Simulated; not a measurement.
# Sr2N, HSE06: a self-consistent calculation at fixed positions

Program: an electronic-structure code (development build), plane waves with its own PAW datasets. The cell is a known structure type with other elements put in, at an estimated volume. It was generated, and needn't be a real material.

## Input

Lengths are in Å, energies in eV and positions fractional. Keys for the starting density, mixing and convergence are left out.

```yaml
crystal:
  lattice:
    - [1.880841, 3.257708, 0.0]
    - [-1.880841, 3.257708, 0.0]
    - [-1.880841, 1.0859, 6.93714]
  atoms:
    - { symbol: Sr, position: [0.2669, 0.4662, 0.8007] }
    - { symbol: Sr, position: [0.7331, 0.5338, 0.1993] }
    - { symbol: "N", position: [0.0, 0.0, 0.0] }
kpoints:
  mp_grid: { grid: [3, 4, 2], shift: [0, 0, 0] }
magnetization:
  spin_polarized: false
scf:
  occupations: { method: fermi_dirac }
hamiltonian:
  pseudopotentials: { kind: paw }
  xc: hse06
basis:
  ecutwfc: 420
```

## Result

The hybrid ran on the mesh above. Its free energy and density were then corrected to a 6×6×3 mesh, by adding the change that a PBE run showed between the two meshes.

- Free energy: -7478.9271 eV per cell, -2492.9757 eV per atom (its zero depends on the PAW datasets)
- Valence electrons: 25
- k-points at the start of the run: 14
- Spin: not polarised

Electrons near each atom are the smooth valence density's integral over a sphere (radii in Å: Sr 1.40, N 1.02). The spheres may overlap, only waves up to 11 Å⁻¹ are summed, and the values aren't ionic charges.

| Atom | Electrons |
|---|---|
| Sr 1 | 8.13 |
| Sr 2 | 8.13 |
| N 3 | 4.75 |

Long-wave Fourier components of the smooth valence density, as its integral over the cell times exp(-iG·r), in electrons:

| h k l | d, Å | Re | Im |
|---|---|---|---|
| 0 0 1 | 6.937 | 10.1 | 0.00 |
| 0 0 2 | 3.469 | -4.52 | 0.00 |
| 0 1 1 | 3.219 | 2.82 | 0.00 |
| 1 1 0 | 3.219 | 2.82 | 0.00 |
| 1 0 0 | 3.219 | 2.82 | 0.00 |
| 0 1 0 | 3.109 | -5.80 | 0.00 |
| 1 0 -1 | 3.109 | -5.80 | 0.00 |
| 1 1 1 | 3.109 | -5.80 | 0.00 |
| 1 0 1 | 2.761 | 11.0 | 0.00 |
| 1 1 -1 | 2.761 | 11.0 | 0.00 |
| 0 1 2 | 2.761 | 11.0 | 0.00 |
| 0 1 -1 | 2.565 | -0.86 | 0.00 |
| 1 0 -2 | 2.565 | -0.86 | 0.00 |
| 1 1 2 | 2.565 | -0.86 | 0.00 |

This state isn't known to be the ground state.
